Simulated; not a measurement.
# Si4Sm2Ag4, PBE: a self-consistent calculation at fixed positions

Program: an electronic-structure code (development build), plane waves with its own PAW datasets. The cell is disordered. It was generated, and needn't be a real material.

## Input

Lengths are in Å, energies in eV and positions fractional. Keys for the starting density, mixing and convergence are left out.

```yaml
crystal:
  lattice:
    - [6.309632, 1.012696, 0.204429]
    - [-0.017958, 5.266559, -0.720818]
    - [-0.523857, 0.552355, 5.847183]
  atoms:
    - { symbol: Si, position: [0.094586, 0.504688, 0.171985] }
    - { symbol: Si, position: [0.105006, 0.536325, 0.562768] }
    - { symbol: Si, position: [0.894042, 0.427291, 0.841178] }
    - { symbol: Si, position: [0.64427, 0.194543, 0.070856] }
    - { symbol: Sm, position: [0.547256, 0.40136, 0.508346] }
    - { symbol: Sm, position: [0.254324, 0.947783, 0.344712] }
    - { symbol: Ag, position: [0.034606, 0.852488, 0.889038] }
    - { symbol: Ag, position: [0.281797, 0.224146, 0.868977] }
    - { symbol: Ag, position: [0.714239, 0.710485, 0.154168] }
    - { symbol: Ag, position: [0.625996, 0.896172, 0.734019] }
kpoints:
  mp_grid: { grid: [3, 4, 3], shift: [0.0, 0.5, 0.0] }
magnetization:
  spin_polarized: false
scf:
  occupations: { method: fermi_dirac }
  lower_state_search: "off"
hamiltonian:
  pseudopotentials: { kind: paw }
  xc: pbe
basis:
  ecutwfc: 420
```

## Result

- Free energy: -49384.0226 eV per cell, -4938.4023 eV per atom (its zero depends on the PAW datasets)
- Energy extrapolated to zero smearing: -49383.2450 eV per cell
- Valence electrons: 124
- k-points at the start of the run: 18
- Spin: not polarised

Electrons near each atom are the smooth valence density's integral over a sphere (radii in Å: Si 1.40, Sm 1.40, Ag 1.40). The spheres may overlap, only waves up to 11 Å⁻¹ are summed, and the values aren't ionic charges.

| Atom | Electrons |
|---|---|
| Si 1 | 3.70 |
| Si 2 | 3.63 |
| Si 3 | 3.67 |
| Si 4 | 3.31 |
| Sm 5 | 13.85 |
| Sm 6 | 13.77 |
| Ag 7 | 18.30 |
| Ag 8 | 18.36 |
| Ag 9 | 18.25 |
| Ag 10 | 18.24 |

Long-wave Fourier components of the smooth valence density, as the integral over the cell of the density times exp(-iG·r), in electrons:

| h k l | d, Å | Re | Im |
|---|---|---|---|
| 1 0 0 | 6.318 | -10.5 | -0.49 |
| 0 0 1 | 5.888 | 14.5 | 15.6 |
| 0 1 0 | 5.253 | 16.4 | 16.6 |
| 1 0 -1 | 4.386 | 14.7 | 0.41 |
| 1 1 0 | 4.369 | -21.4 | 1.38 |
| 1 0 1 | 4.233 | 22.6 | 0.72 |
| 0 1 -1 | 3.991 | -0.27 | -4.34 |
| 0 1 1 | 3.852 | 17.5 | 20.6 |
| 1 -1 0 | 3.774 | 28.3 | -21.6 |
| 1 1 -1 | 3.603 | 1.90 | 14.7 |
| 1 1 1 | 3.421 | -35.9 | -3.67 |
| 1 -1 1 | 3.184 | 6.78 | 0.47 |
| 1 -1 -1 | 3.171 | 23.5 | -5.38 |
| 2 0 0 | 3.159 | -13.0 | -26.2 |

This state isn't known to be the ground state. Spin polarisation was switched off, and a magnetic state may lie much lower.
